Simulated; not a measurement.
# TaAl3, r2SCAN: a self-consistent calculation at fixed positions

Program: an electronic-structure code (development build), plane waves with its own PAW datasets. The cell is strained, with displaced atoms. It was generated, and needn't be a real material.

## Input

Lengths are in Å, energies in eV and positions fractional. Keys for the starting density, mixing and convergence are left out.

```yaml
crystal:
  lattice:
    - [-0.031709, 3.828646, 0.021066]
    - [3.838583, -0.031709, -0.011007]
    - [1.915673, 1.875051, -4.110578]
  atoms:
    - { symbol: Ta, position: [0.536502, 0.528114, 0.989696] }
    - { symbol: Al, position: [0.959232, 0.014556, 0.987119] }
    - { symbol: Al, position: [0.76001, 0.284378, 0.47728] }
    - { symbol: Al, position: [0.218394, 0.730247, 0.505923] }
kpoints:
  mp_grid: { grid: [5, 5, 5], shift: [0.5, 0.0, 0.5] }
magnetization:
  spin_polarized: false
scf:
  occupations: { method: cold, width: 0.033 }
  lower_state_search: "off"
hamiltonian:
  pseudopotentials: { kind: paw }
  xc: r2scan
basis:
  ecutwfc: 500
```

## Result

- Free energy: -11566.2426 eV per cell, -2891.5606 eV per atom (its zero depends on the PAW datasets)
- Energy extrapolated to zero smearing: -11566.2426 eV per cell
- Valence electrons: 22
- k-points at the start of the run: 63
- Spin: not polarised

Electrons near each atom are the smooth valence density's integral over a sphere (radii in Å: Ta 1.40, Al 1.40). The spheres may overlap, only waves up to 11 Å⁻¹ are summed, and the values aren't ionic charges.

| Atom | Electrons |
|---|---|
| Ta 1 | 11.48 |
| Al 2 | 2.55 |
| Al 3 | 2.47 |
| Al 4 | 2.47 |

Long-wave Fourier components of the smooth valence density, as its integral over the cell times exp(-iG·r), in electrons:

| h k l | d, Å | Re | Im |
|---|---|---|---|
| 0 0 1 | 4.115 | 7.57 | 0.55 |
| 0 1 1 | 3.486 | -6.72 | 0.89 |
| 1 0 0 | 3.486 | -6.49 | 2.11 |
| 0 1 0 | 3.471 | -7.11 | 1.32 |
| 1 0 1 | 3.456 | -6.90 | 1.62 |
| 1 -1 0 | 2.733 | 5.52 | -0.28 |
| 1 1 1 | 2.688 | 5.09 | -1.91 |
| 1 -1 -1 | 2.289 | 4.37 | -0.52 |
| 1 -1 1 | 2.264 | 4.28 | 0.05 |
| 1 1 0 | 2.255 | 3.83 | -1.67 |
| 1 1 2 | 2.247 | 3.96 | -1.16 |
| 1 0 -1 | 2.242 | -4.00 | 1.20 |
| 0 1 2 | 2.238 | -4.16 | 0.18 |
| 0 1 -1 | 2.226 | -4.00 | 0.98 |

This state isn't known to be the ground state.
